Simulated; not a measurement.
# SnAuMg, PBE: a self-consistent calculation at fixed positions

Program: an electronic-structure code (development build), plane waves with its own PAW datasets. The cell matches entry 7209392 of the Crystallography Open Database, at 1.024 times its volume per atom.

## Input

Lengths are in Å, energies in eV and positions fractional. Keys for the starting density, mixing and convergence are left out.

```yaml
crystal:
  lattice:
    - [0.0, 3.230775, 3.230775]
    - [3.230775, 0.0, 3.230775]
    - [3.230775, 3.230775, 0.0]
  atoms:
    - { symbol: Sn, position: [0.0, 0.0, 0.0] }
    - { symbol: Au, position: [0.25, 0.25, 0.25] }
    - { symbol: Mg, position: [0.5, 0.5, 0.5] }
kpoints:
  mp_grid: { grid: [5, 5, 5], shift: [0.0, 0.0, 0.0] }
magnetization:
  spin_polarized: false
scf:
  occupations: { method: fermi_dirac }
  lower_state_search: "off"
hamiltonian:
  pseudopotentials: { kind: paw }
  xc: pbe
basis:
  ecutwfc: 420
```

## Result

- Free energy: -21098.7445 eV per cell, -7032.9148 eV per atom (its zero depends on the PAW datasets)
- Energy extrapolated to zero smearing: -21098.7327 eV per cell
- Valence electrons: 43
- k-points at the start of the run: 10
- Spin: not polarised

Electrons near each atom are the smooth valence density's integral over a sphere (radii in Å: Sn 1.40, Au 1.40, Mg 1.40). The spheres may overlap, only waves up to 11 Å⁻¹ are summed, and the values aren't ionic charges.

| Atom | Electrons |
|---|---|
| Sn 1 | 12.29 |
| Au 2 | 18.00 |
| Mg 3 | 8.92 |

Long-wave Fourier components of the smooth valence density, as its integral over the cell times exp(-iG·r), in electrons:

| h k l | d, Å | Re | Im |
|---|---|---|---|
| 0 1 0 | 3.731 | 1.87 | -13.8 |
| 1 0 0 | 3.731 | 1.87 | -13.8 |
| 0 0 1 | 3.731 | 1.87 | -13.8 |
| 1 1 1 | 3.731 | 1.87 | 13.8 |
| 0 1 1 | 3.231 | 3.49 | 0.00 |
| 1 0 1 | 3.231 | 3.49 | 0.00 |
| 1 1 0 | 3.231 | 3.49 | 0.00 |
| 1 -1 0 | 2.284 | 20.9 | 0.00 |
| 0 1 -1 | 2.284 | 20.9 | 0.00 |
| 1 0 -1 | 2.284 | 20.9 | 0.00 |
| 1 1 2 | 2.284 | 20.9 | 0.00 |
| 1 2 1 | 2.284 | 20.9 | 0.00 |
| 2 1 1 | 2.284 | 20.9 | 0.00 |
| 0 2 1 | 1.948 | -0.62 | 6.62 |

This state isn't known to be the ground state.
